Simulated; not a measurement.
# Dy4As4Te4, PBE: a self-consistent calculation at fixed positions

Program: an electronic-structure code (development build), plane waves with its own PAW datasets. The cell is strained, with displaced atoms. It was generated, and needn't be a real material.

## Input

Lengths are in Å, energies in eV and positions fractional. Keys for the starting density, mixing and convergence are left out.

```yaml
crystal:
  lattice:
    - [7.551107, 0.16281, 0.068363]
    - [0.087423, 4.134168, 0.117108]
    - [0.089649, 0.285999, 9.890888]
  atoms:
    - { symbol: Dy, position: [0.232078, 0.258508, 0.344977] }
    - { symbol: Dy, position: [0.271186, 0.762031, 0.837693] }
    - { symbol: Dy, position: [0.724673, 0.257013, 0.148737] }
    - { symbol: Dy, position: [0.777233, 0.789073, 0.661767] }
    - { symbol: As, position: [0.078033, 0.204954, 0.038492] }
    - { symbol: As, position: [0.403383, 0.784688, 0.53778] }
    - { symbol: As, position: [0.570569, 0.278064, 0.460608] }
    - { symbol: As, position: [0.898096, 0.756756, 0.967624] }
    - { symbol: Te, position: [0.09675, 0.289108, 0.650214] }
    - { symbol: Te, position: [0.397569, 0.759791, 0.133701] }
    - { symbol: Te, position: [0.577633, 0.260299, 0.853843] }
    - { symbol: Te, position: [0.924914, 0.742295, 0.341588] }
kpoints:
  mp_grid: { grid: [3, 4, 2], shift: [0.5, 0.0, 0.0] }
magnetization:
  spin_polarized: false
scf:
  occupations: { method: fermi_dirac }
  lower_state_search: "off"
hamiltonian:
  pseudopotentials: { kind: paw }
  xc: pbe
basis:
  ecutwfc: 420
```

## Result

- Free energy: -89764.0348 eV per cell, -7480.3362 eV per atom (its zero depends on the PAW datasets)
- Energy extrapolated to zero smearing: -89762.5027 eV per cell
- Valence electrons: 204
- k-points at the start of the run: 14
- Spin: not polarised

Electrons near each atom are the smooth valence density's integral over a sphere (radii in Å: Dy 1.40, As 1.40, Te 1.40). The spheres may overlap, only waves up to 11 Å⁻¹ are summed, and the values aren't ionic charges.

| Atom | Electrons |
|---|---|
| Dy 1 | 17.91 |
| Dy 2 | 17.90 |
| Dy 3 | 17.88 |
| Dy 4 | 17.83 |
| As 5 | 14.01 |
| As 6 | 14.05 |
| As 7 | 14.04 |
| As 8 | 14.04 |
| Te 9 | 14.21 |
| Te 10 | 14.18 |
| Te 11 | 14.20 |
| Te 12 | 14.17 |

Long-wave Fourier components of the smooth valence density, as its integral over the cell times exp(-iG·r), in electrons:

| h k l | d, Å | Re | Im |
|---|---|---|---|
| 0 0 1 | 9.878 | 2.85 | 0.96 |
| 1 0 0 | 7.545 | -0.30 | -4.04 |
| 1 0 1 | 6.044 | 10.8 | 3.32 |
| 1 0 -1 | 5.949 | 10.7 | 6.78 |
| 0 0 2 | 4.939 | 5.74 | -1.91 |
| 1 0 2 | 4.164 | 16.9 | -1.68 |
| 0 1 0 | 4.126 | 4.20 | 0.22 |
| 1 0 -2 | 4.102 | -24.4 | 2.81 |
| 0 1 1 | 3.886 | -19.4 | 4.01 |
| 2 0 0 | 3.773 | -15.0 | 4.30 |
| 0 1 -1 | 3.733 | 26.7 | -1.40 |
| 1 1 0 | 3.686 | 1.09 | 3.16 |
| 1 -1 0 | 3.558 | 0.56 | -3.88 |
| 2 0 1 | 3.544 | 6.32 | -1.11 |

This state isn't known to be the ground state.
